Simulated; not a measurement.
# Ba2Te2, r2SCAN: a self-consistent calculation at fixed positions

Program: an electronic-structure code (development build), plane waves with its own PAW datasets. The cell is strained, with displaced atoms. It was generated, and needn't be a real material.

## Input

Lengths are in Å, energies in eV and positions fractional. Keys for the starting density, mixing and convergence are left out.

```yaml
crystal:
  lattice:
    - [-3.495957, 0.021273, 3.520295]
    - [3.511533, -0.033351, 3.535871]
    - [-0.054623, 6.941666, -0.012078]
  atoms:
    - { symbol: Ba, position: [0.969633, 0.991816, 0.988989] }
    - { symbol: Ba, position: [0.545626, 0.512862, 0.517598] }
    - { symbol: Te, position: [0.007272, 0.988239, 0.466725] }
    - { symbol: Te, position: [0.475502, 0.449307, 0.005763] }
kpoints:
  mp_grid: { grid: [4, 4, 3], shift: [0.5, 0.0, 0.5] }
magnetization:
  spin_polarized: false
scf:
  occupations: { method: fermi_dirac }
  lower_state_search: "off"
hamiltonian:
  pseudopotentials: { kind: paw }
  xc: r2scan
basis:
  ecutwfc: 500
```

## Result

- Free energy: -25926.7837 eV per cell, -6481.6959 eV per atom (its zero depends on the PAW datasets)
- Energy extrapolated to zero smearing: -25926.7837 eV per cell
- Valence electrons: 52
- k-points at the start of the run: 24
- Spin: not polarised

Electrons near each atom are the smooth valence density's integral over a sphere (radii in Å: Ba 1.40, Te 1.40). The spheres may overlap, only waves up to 11 Å⁻¹ are summed, and the values aren't ionic charges.

| Atom | Electrons |
|---|---|
| Ba 1 | 7.34 |
| Ba 2 | 7.34 |
| Te 3 | 14.23 |
| Te 4 | 14.23 |

Long-wave Fourier components of the smooth valence density, as its integral over the cell times exp(-iG·r), in electrons:

| h k l | d, Å | Re | Im |
|---|---|---|---|
| 0 0 1 | 6.941 | 0.34 | -2.15 |
| 0 1 0 | 4.983 | 0.65 | -2.31 |
| 1 0 0 | 4.961 | 0.29 | 0.39 |
| 0 1 -1 | 4.074 | -12.4 | -2.47 |
| 1 0 1 | 4.053 | -13.5 | -4.00 |
| 0 1 1 | 4.022 | -12.3 | -6.94 |
| 1 0 -1 | 4.020 | -12.7 | 0.46 |
| 1 1 0 | 3.528 | 28.8 | 4.72 |
| 1 -1 0 | 3.503 | 29.8 | -3.34 |
| 0 0 2 | 3.470 | 28.9 | 3.23 |
| 1 1 -1 | 3.149 | -1.00 | 8.06 |
| 1 -1 1 | 3.147 | -0.06 | -0.89 |
| 1 1 1 | 3.141 | -0.41 | 4.71 |
| 1 -1 -1 | 3.108 | 0.43 | 2.42 |

This state isn't known to be the ground state.
